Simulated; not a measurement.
# Co4B2, r2SCAN: a self-consistent calculation at fixed positions

Program: an electronic-structure code (development build), plane waves with its own PAW datasets. The cell matches entry 1010475 of the Crystallography Open Database, at 0.972 times its volume per atom.

## Input

Lengths are in Å, energies in eV and positions fractional. Keys for the starting density, mixing and convergence are left out.

```yaml
crystal:
  lattice:
    - [-2.479323, 2.479323, 2.086079]
    - [2.479323, -2.479323, 2.086079]
    - [2.479323, 2.479323, -2.086079]
  atoms:
    - { symbol: Co, position: [0.417, 0.417, 0.334] }
    - { symbol: Co, position: [0.583, 0.917, 0.0] }
    - { symbol: Co, position: [0.083, 0.083, 0.666] }
    - { symbol: Co, position: [0.917, 0.583, 0.0] }
    - { symbol: B, position: [0.0, 0.5, 0.5] }
    - { symbol: B, position: [0.5, 0.0, 0.5] }
kpoints:
  mp_grid: { grid: [6, 6, 5], shift: [0.5, 0.5, 0.5] }
magnetization:
  spin_polarized: false
scf:
  occupations: { method: fermi_dirac }
  lower_state_search: "off"
hamiltonian:
  pseudopotentials: { kind: paw }
  xc: r2scan
basis:
  ecutwfc: 500
```

## Result

- Free energy: -20839.5862 eV per cell, -3473.2644 eV per atom (its zero depends on the PAW datasets)
- Energy extrapolated to zero smearing: -20839.4226 eV per cell
- Valence electrons: 74
- k-points at the start of the run: 54
- Spin: not polarised

Electrons near each atom are the smooth valence density's integral over a sphere (radii in Å: Co 1.39, B 1.15). The spheres may overlap, only waves up to 11 Å⁻¹ are summed, and the values aren't ionic charges.

| Atom | Electrons |
|---|---|
| Co 1 | 17.47 |
| Co 2 | 17.47 |
| Co 3 | 17.47 |
| Co 4 | 17.47 |
| B 5 | 3.23 |
| B 6 | 3.23 |

Long-wave Fourier components of the smooth valence density, as its integral over the cell times exp(-iG·r), in electrons:

| h k l | d, Å | Re | Im |
|---|---|---|---|
| 0 0 1 | 3.506 | 10.1 | 0.00 |
| 1 -1 0 | 3.506 | 10.1 | 0.00 |
| 1 -1 1 | 2.479 | -20.9 | 0.00 |
| 1 -1 -1 | 2.479 | -20.9 | 0.00 |
| 1 1 -1 | 2.086 | -38.5 | 0.00 |
| 0 1 1 | 1.958 | 0.00 | 28.1 |
| 0 1 -2 | 1.958 | 0.00 | 28.1 |
| 1 0 1 | 1.958 | 0.00 | 28.1 |
| 1 0 -2 | 1.958 | 0.00 | 28.1 |
| 1 -2 0 | 1.958 | 0.00 | 28.1 |
| 1 -2 1 | 1.958 | 0.00 | 28.1 |
| 2 -1 0 | 1.958 | 0.00 | -28.1 |
| 2 -1 -1 | 1.958 | 0.00 | -28.1 |
| 0 2 -1 | 1.793 | -9.10 | 0.00 |

This state isn't known to be the ground state.
